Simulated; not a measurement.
# P4Cu2Y2, PBE: a self-consistent calculation at fixed positions

Program: an electronic-structure code (development build), plane waves with its own PAW datasets. The cell is strained, with displaced atoms. It was generated, and needn't be a real material.

## Input

Lengths are in Å, energies in eV and positions fractional. Keys for the starting density, mixing and convergence are left out.

```yaml
crystal:
  lattice:
    - [2.682545, 2.708647, 0.000876]
    - [2.548264, -2.575801, -0.035018]
    - [0.062565, -0.065072, -9.746161]
  atoms:
    - { symbol: P, position: [0.236377, 0.135742, 0.003732] }
    - { symbol: P, position: [0.736056, 0.781019, 0.995065] }
    - { symbol: Cu, position: [0.250958, 0.266298, 0.5289] }
    - { symbol: Cu, position: [0.770131, 0.730913, 0.529199] }
    - { symbol: "Y", position: [0.261948, 0.761779, 0.753019] }
    - { symbol: "Y", position: [0.74071, 0.269127, 0.228462] }
    - { symbol: P, position: [0.230391, 0.723918, 0.34673] }
    - { symbol: P, position: [0.755611, 0.235061, 0.646188] }
kpoints:
  mp_grid: { grid: [5, 5, 2], shift: [0.0, 0.5, 0.5] }
magnetization:
  spin_polarized: false
scf:
  occupations: { method: fermi_dirac }
  lower_state_search: "off"
hamiltonian:
  pseudopotentials: { kind: paw }
  xc: pbe
basis:
  ecutwfc: 420
```

## Result

- Free energy: -23976.4012 eV per cell, -2997.0502 eV per atom (its zero depends on the PAW datasets)
- Energy extrapolated to zero smearing: -23976.3802 eV per cell
- Valence electrons: 80
- k-points at the start of the run: 25
- Spin: not polarised

Electrons near each atom are the smooth valence density's integral over a sphere (radii in Å: P 1.39, Cu 1.40, Y 1.40). The spheres may overlap, only waves up to 11 Å⁻¹ are summed, and the values aren't ionic charges.

| Atom | Electrons |
|---|---|
| P 1 | 4.62 |
| P 2 | 4.62 |
| Cu 3 | 19.13 |
| Cu 4 | 19.22 |
| Y 5 | 9.02 |
| Y 6 | 8.91 |
| P 7 | 4.66 |
| P 8 | 5.37 |

Long-wave Fourier components of the smooth valence density, as its integral over the cell times exp(-iG·r), in electrons:

| h k l | d, Å | Re | Im |
|---|---|---|---|
| 0 0 1 | 9.745 | -31.0 | 6.70 |
| 0 0 2 | 4.872 | 20.7 | -14.0 |
| 1 0 0 | 3.812 | 1.45 | -0.13 |
| 0 1 0 | 3.623 | -1.87 | 0.54 |
| 1 0 -1 | 3.550 | -10.4 | 0.75 |
| 1 0 1 | 3.550 | 6.13 | 0.81 |
| 0 1 1 | 3.417 | -3.05 | 0.97 |
| 0 1 -1 | 3.375 | 13.4 | -1.12 |
| 0 0 3 | 3.248 | -20.2 | 15.6 |
| 1 0 -2 | 3.003 | -2.65 | 0.65 |
| 1 0 2 | 3.002 | 7.10 | -0.22 |
| 0 1 2 | 2.934 | -6.23 | 0.84 |
| 0 1 -2 | 2.881 | 3.29 | -0.92 |
| 1 -1 0 | 2.639 | 17.7 | -3.00 |

This state isn't known to be the ground state.
